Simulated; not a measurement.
# HfGeSe4Li2, r2SCAN: a self-consistent calculation at fixed positions

Program: an electronic-structure code (development build), plane waves with its own PAW datasets. The cell is a known structure type with other elements put in, at an estimated volume, with no exact symmetry. It was generated, and needn't be a real material.

## Input

Lengths are in Å, energies in eV and positions fractional. Keys for the starting density, mixing and convergence are left out.

```yaml
crystal:
  lattice:
    - [-3.30306465, 3.29205367, 3.8871788]
    - [3.2577256, -3.27824634, 3.83688026]
    - [3.32300769, 3.29818839, -3.87543653]
  atoms:
    - { symbol: Hf, position: [0.985523, 0.956491, 0.97873] }
    - { symbol: Ge, position: [0.495258, 0.431921, 0.989426] }
    - { symbol: Se, position: [0.413846, 0.487412, 0.610508] }
    - { symbol: Se, position: [0.506028, 0.087766, 0.026759] }
    - { symbol: Se, position: [0.886659, 0.899779, 0.406379] }
    - { symbol: Se, position: [0.150348, 0.560879, 0.007032] }
    - { symbol: Li, position: [0.735059, 0.24957, 0.500743] }
    - { symbol: Li, position: [0.27095, 0.739046, 0.476647] }
kpoints:
  mp_grid: { grid: [4, 4, 4], shift: [0.0, 0.0, 0.5] }
magnetization:
  spin_polarized: false
scf:
  occupations: { method: fermi_dirac, width: 0.1232 }
  lower_state_search: "off"
hamiltonian:
  pseudopotentials: { kind: paw }
  xc: r2scan
basis:
  ecutwfc: 500
```

## Result

- Free energy: -42362.2509 eV per cell, -5295.2814 eV per atom (its zero depends on the PAW datasets)
- Energy extrapolated to zero smearing: -42362.1286 eV per cell
- Valence electrons: 110
- k-points at the start of the run: 32
- Spin: not polarised

Electrons near each atom are the smooth valence density's integral over a sphere (radii in Å: Hf 1.40, Ge 1.40, Se 1.40, Li 1.40). The spheres may overlap, only waves up to 11 Å⁻¹ are summed, and the values aren't ionic charges.

| Atom | Electrons |
|---|---|
| Hf 1 | 23.60 |
| Ge 2 | 13.28 |
| Se 3 | 15.19 |
| Se 4 | 15.31 |
| Se 5 | 15.09 |
| Se 6 | 15.21 |
| Li 7 | 3.02 |
| Li 8 | 3.23 |

Long-wave Fourier components of the smooth valence density, as its integral over the cell times exp(-iG·r), in electrons:

| h k l | d, Å | Re | Im |
|---|---|---|---|
| 1 0 -1 | 5.038 | -3.38 | -1.89 |
| 1 0 0 | 5.022 | 2.36 | -7.12 |
| 0 1 -1 | 5.004 | 6.16 | 7.35 |
| 0 1 0 | 4.980 | 6.34 | 5.99 |
| 0 0 1 | 4.671 | 33.3 | 1.53 |
| 1 -1 0 | 4.642 | 29.4 | -0.48 |
| 1 1 -1 | 3.862 | -2.30 | 5.30 |
| 1 -1 1 | 3.295 | -9.09 | -6.03 |
| 1 -1 -1 | 3.290 | -3.63 | -17.3 |
| 2 0 -1 | 2.985 | 33.2 | -27.9 |
| 1 1 -2 | 2.985 | 21.8 | 29.1 |
| 1 1 0 | 2.968 | 28.0 | 43.9 |
| 0 2 -1 | 2.953 | 25.0 | -17.1 |
| 1 0 -2 | 2.765 | 15.9 | -26.9 |

This state isn't known to be the ground state.
